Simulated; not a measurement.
# Mg2Te2, r2SCAN: a self-consistent calculation at fixed positions

Program: an electronic-structure code (development build), plane waves with its own PAW datasets. The cell is strained, with displaced atoms. It was generated, and needn't be a real material.

## Input

Lengths are in Å, energies in eV and positions fractional. Keys for the starting density, mixing and convergence are left out.

```yaml
crystal:
  lattice:
    - [2.299598, 3.981118, 0.000788]
    - [-2.279906, 3.969748, 0.003203]
    - [-0.003916, 0.003736, 7.445567]
  atoms:
    - { symbol: Mg, position: [0.328264, 0.338947, 0.998546] }
    - { symbol: Mg, position: [0.676823, 0.671872, 0.512159] }
    - { symbol: Te, position: [0.340763, 0.325426, 0.391954] }
    - { symbol: Te, position: [0.715166, 0.644534, 0.879715] }
kpoints:
  mp_grid: { grid: [5, 5, 3], shift: [0.0, 0.5, 0.5] }
magnetization:
  spin_polarized: false
scf:
  occupations: { method: fermi_dirac, width: 0.0409 }
  lower_state_search: "off"
hamiltonian:
  pseudopotentials: { kind: paw }
  xc: r2scan
basis:
  ecutwfc: 500
```

## Result

- Free energy: -17846.5412 eV per cell, -4461.6353 eV per atom (its zero depends on the PAW datasets)
- Energy extrapolated to zero smearing: -17846.5412 eV per cell
- Valence electrons: 52
- k-points at the start of the run: 38
- Spin: not polarised

Electrons near each atom are the smooth valence density's integral over a sphere (radii in Å: Mg 1.40, Te 1.40). The spheres may overlap, only waves up to 11 Å⁻¹ are summed, and the values aren't ionic charges.

| Atom | Electrons |
|---|---|
| Mg 1 | 8.84 |
| Mg 2 | 8.88 |
| Te 3 | 14.25 |
| Te 4 | 14.29 |

Long-wave Fourier components of the smooth valence density, as the integral over the cell of the density times exp(-iG·r), in electrons:

| h k l | d, Å | Re | Im |
|---|---|---|---|
| 0 0 1 | 7.446 | -0.73 | 1.61 |
| 1 0 0 | 3.977 | -16.0 | 1.71 |
| 1 1 0 | 3.975 | -21.7 | 1.49 |
| 0 1 0 | 3.960 | -20.3 | -0.91 |
| 0 0 2 | 3.723 | 18.2 | 21.0 |
| 1 0 -1 | 3.508 | 15.9 | -0.42 |
| 1 1 1 | 3.508 | 11.7 | -2.31 |
| 1 0 1 | 3.507 | -10.7 | 3.09 |
| 1 1 -1 | 3.505 | -12.0 | 1.03 |
| 0 1 1 | 3.498 | -13.6 | -1.16 |
| 0 1 -1 | 3.494 | 10.7 | 2.36 |
| 1 1 2 | 2.719 | -10.1 | -7.49 |
| 1 0 -2 | 2.718 | -6.99 | 4.94 |
| 1 0 2 | 2.717 | -7.50 | -6.94 |

This state isn't known to be the ground state.
